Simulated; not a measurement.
# Dy2Br2, r2SCAN: a self-consistent calculation at fixed positions

Program: an electronic-structure code (development build), plane waves with its own PAW datasets. The cell is a known structure type with other elements put in, at an estimated volume. It was generated, and needn't be a real material.

## Input

Lengths are in Å, energies in eV and positions fractional. Keys for the starting density, mixing and convergence are left out.

```yaml
crystal:
  lattice:
    - [4.626461, 0.0, 0.0]
    - [-2.313231, 4.006635, 0.0]
    - [0.0, 0.0, 5.94055]
  atoms:
    - { symbol: Dy, position: [0.0, 0.0, 0.0] }
    - { symbol: Dy, position: [0.0, 0.0, 0.5] }
    - { symbol: Br, position: [0.3333, 0.6667, 0.25] }
    - { symbol: Br, position: [0.6666, 0.3333, 0.75] }
kpoints:
  mp_grid: { grid: [5, 5, 3], shift: [0.0, 0.0, 0.5] }
magnetization:
  spin_polarized: false
scf:
  occupations: { method: fermi_dirac }
  lower_state_search: standard
hamiltonian:
  pseudopotentials: { kind: paw }
  xc: r2scan
basis:
  ecutwfc: 500
```

## Result

- Free energy: -26817.0994 eV per cell, -6704.2749 eV per atom (its zero depends on the PAW datasets)
- Energy extrapolated to zero smearing: -26816.7813 eV per cell
- Valence electrons: 54
- k-points at the start of the run: 18
- Spin: not polarised

Electrons near each atom are the smooth valence density's integral over a sphere (radii in Å: Dy 1.40, Br 1.40). The spheres may overlap, only waves up to 11 Å⁻¹ are summed, and the values aren't ionic charges.

| Atom | Electrons |
|---|---|
| Dy 1 | 18.07 |
| Dy 2 | 18.07 |
| Br 3 | 6.19 |
| Br 4 | 6.19 |

Long-wave Fourier components of the smooth valence density, as its integral over the cell times exp(-iG·r), in electrons:

| h k l | d, Å | Re | Im |
|---|---|---|---|
| 0 1 0 | 4.007 | 26.0 | 0.00 |
| 1 0 0 | 4.007 | 26.1 | 0.00 |
| 1 -1 0 | 4.007 | 26.1 | 0.00 |
| 0 1 1 | 3.322 | 5.84 | 0.00 |
| 0 1 -1 | 3.322 | -5.84 | 0.00 |
| 1 0 1 | 3.322 | -5.84 | 0.00 |
| 1 0 -1 | 3.322 | 5.84 | 0.00 |
| 1 -1 1 | 3.322 | 5.84 | 0.00 |
| 1 -1 -1 | 3.322 | -5.84 | 0.00 |
| 0 0 2 | 2.970 | 19.2 | 0.00 |
| 0 1 2 | 2.386 | 22.6 | 0.00 |
| 0 1 -2 | 2.386 | 22.6 | 0.00 |
| 1 0 2 | 2.386 | 22.6 | 0.00 |
| 1 0 -2 | 2.386 | 22.6 | 0.00 |

This state isn't known to be the ground state.
